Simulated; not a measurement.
# O6Co2Ba2, r2SCAN: a self-consistent calculation at fixed positions

Program: an electronic-structure code (development build), plane waves with its own PAW datasets. The cell is strained, with displaced atoms. It was generated, and needn't be a real material.

## Input

Lengths are in Å, energies in eV and positions fractional. Keys for the starting density, mixing and convergence are left out.

```yaml
crystal:
  lattice:
    - [2.880854, 5.079857, -0.024573]
    - [-2.656301, 4.950211, -0.029827]
    - [0.004423, -0.026439, 4.712183]
  atoms:
    - { symbol: O, position: [0.283998, 0.853658, 0.525702] }
    - { symbol: O, position: [0.848985, 0.855929, 0.489484] }
    - { symbol: O, position: [0.875487, 0.268779, 0.493416] }
    - { symbol: Co, position: [0.005027, 0.00939, 0.261053], spin: 3.0 }
    - { symbol: Co, position: [0.009627, 0.000377, 0.736222], spin: 3.0 }
    - { symbol: Ba, position: [0.330275, 0.337149, 0.494575] }
    - { symbol: Ba, position: [0.685132, 0.656931, 0.018404] }
    - { symbol: O, position: [0.718637, 0.150964, 0.001814] }
    - { symbol: O, position: [0.154382, 0.143722, 0.989529] }
    - { symbol: O, position: [0.106079, 0.709583, 0.989471] }
kpoints:
  mp_grid: { grid: [4, 4, 4], shift: [0.0, 0.0, 0.0] }
magnetization:
  spin_polarized: true
scf:
  occupations: { method: fermi_dirac, width: 0.0125 }
hamiltonian:
  pseudopotentials: { kind: paw }
  xc: r2scan
basis:
  ecutwfc: 500
```

## Result

- Free energy: -25607.0420 eV per cell, -2560.7042 eV per atom (its zero depends on the PAW datasets)
- Energy extrapolated to zero smearing: -25607.0418 eV per cell
- Valence electrons: 90
- k-points at the start of the run: 36
- Spin: collinear
- Total spin moment of the cell: about 2.0 μB

Electrons near each atom are the smooth valence density's integral over a sphere (radii in Å: O 0.95, Co 1.39, Ba 1.40). The spheres may overlap, only waves up to 11 Å⁻¹ are summed, and the values aren't ionic charges. The spin moments are the program's own, from other spheres that don't overlap.

| Atom | Electrons | Spin moment, μB |
|---|---|---|
| O 1 | 5.82 | 0.09 |
| O 2 | 5.68 | 0.04 |
| O 3 | 5.91 | 0.15 |
| Co 4 | 18.94 | 0.68 |
| Co 5 | 19.25 | 0.77 |
| Ba 6 | 7.35 | 0.00 |
| Ba 7 | 7.37 | 0.00 |
| O 8 | 5.70 | 0.00 |
| O 9 | 5.69 | -0.01 |
| O 10 | 5.70 | 0.08 |

Long-wave Fourier components of the smooth valence density, as its integral over the cell times exp(-iG·r), in electrons:

| h k l | d, Å | Re | Im |
|---|---|---|---|
| 1 1 0 | 5.011 | 32.6 | -1.42 |
| 1 0 0 | 4.940 | 36.2 | -0.67 |
| 0 1 0 | 4.753 | 33.8 | -1.21 |
| 0 0 1 | 4.712 | -2.12 | -0.01 |
| 1 1 -1 | 3.452 | -3.31 | -1.82 |
| 1 0 -1 | 3.416 | -3.73 | 2.63 |
| 1 1 1 | 3.414 | -3.01 | -0.12 |
| 1 0 1 | 3.404 | 1.05 | 2.93 |
| 0 1 -1 | 3.358 | -1.78 | 0.44 |
| 0 1 1 | 3.334 | -4.01 | 1.77 |
| 2 1 0 | 2.920 | 22.8 | -1.55 |
| 1 2 0 | 2.804 | 22.2 | -4.46 |
| 1 -1 0 | 2.766 | 23.3 | -0.83 |
| 2 2 0 | 2.505 | 8.95 | -4.10 |

This state isn't known to be the ground state.
